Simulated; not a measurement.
# Cu3Se4Sn, PBE with spin-orbit coupling: a self-consistent calculation at fixed positions

Program: an electronic-structure code (development build), plane waves with its own PAW datasets. The cell is a known structure type with other elements put in, then strained and with its atoms displaced. It was generated, and needn't be a real material.

## Input

Lengths are in Å, energies in eV and positions fractional. Keys for the starting density, mixing and convergence are left out.

```yaml
crystal:
  lattice:
    - [-0.054616, 5.847222, -0.047893]
    - [5.680995, -0.054616, 0.007465]
    - [2.805738, 2.944109, -5.720959]
  atoms:
    - { symbol: Cu, position: [0.005604, 0.996271, 0.002791], spin: 1, spin_axis: [0.39972, 0.41944, -0.81504] }
    - { symbol: Se, position: [0.367072, 0.36635, 0.743954] }
    - { symbol: Se, position: [0.642956, 0.116253, 0.25576] }
    - { symbol: Se, position: [0.891828, 0.897746, 0.736871] }
    - { symbol: Se, position: [0.124391, 0.626376, 0.250212] }
    - { symbol: Sn, position: [0.491807, 0.490614, 0.993284] }
    - { symbol: Cu, position: [0.74806, 0.238921, 0.51244], spin: 1, spin_axis: [0.39972, 0.41944, -0.81504] }
    - { symbol: Cu, position: [0.238493, 0.747925, 0.504615], spin: 1, spin_axis: [0.39972, 0.41944, -0.81504] }
kpoints:
  mp_grid: { grid: [4, 4, 3], shift: [0.5, 0.0, 0.5] }
magnetization:
  noncollinear: true
  spin_orbit: true
scf:
  occupations: { method: cold, width: 0.1271 }
hamiltonian:
  pseudopotentials: { kind: paw_fr }
  xc: pbe
basis:
  ecutwfc: 420
```

## Result

- Free energy: -47781.9246 eV per cell, -5972.7406 eV per atom (its zero depends on the PAW datasets)
- Energy extrapolated to zero smearing: -47781.9254 eV per cell
- Valence electrons: 135
- k-points at the start of the run: 48
- Spin: spinor wavefunctions, with every site's spin moment under 0.01 μB

Electrons near each atom are the smooth valence density's integral over a sphere (radii in Å: Cu 1.40, Se 1.40, Sn 1.40). The spheres may overlap, only waves up to 11 Å⁻¹ are summed, and the values aren't ionic charges.

| Atom | Electrons |
|---|---|
| Cu 1 | 18.51 |
| Se 2 | 15.12 |
| Se 3 | 15.03 |
| Se 4 | 15.07 |
| Se 5 | 15.08 |
| Sn 6 | 12.28 |
| Cu 7 | 18.50 |
| Cu 8 | 18.43 |

Long-wave Fourier components of the smooth valence density, as its integral over the cell times exp(-iG·r), in electrons:

| h k l | d, Å | Re | Im |
|---|---|---|---|
| 0 0 1 | 5.700 | -8.04 | 1.98 |
| 1 0 1 | 5.237 | 6.55 | -2.39 |
| 1 0 0 | 5.167 | 9.70 | -1.60 |
| 0 1 0 | 5.089 | 9.43 | -1.57 |
| 0 1 1 | 5.079 | 7.67 | 0.22 |
| 1 -1 0 | 4.113 | -6.13 | 1.34 |
| 1 1 1 | 4.036 | -6.20 | -0.91 |
| 1 -1 1 | 3.357 | 54.8 | 43.7 |
| 1 -1 -1 | 3.314 | 51.8 | -45.5 |
| 1 1 2 | 3.309 | 53.5 | -45.6 |
| 1 1 0 | 3.279 | 56.2 | 48.7 |
| 1 0 2 | 3.210 | 6.73 | -3.23 |
| 1 0 -1 | 3.162 | 3.99 | -1.13 |
| 0 1 -1 | 3.162 | 1.98 | -0.66 |

This state isn't known to be the ground state.
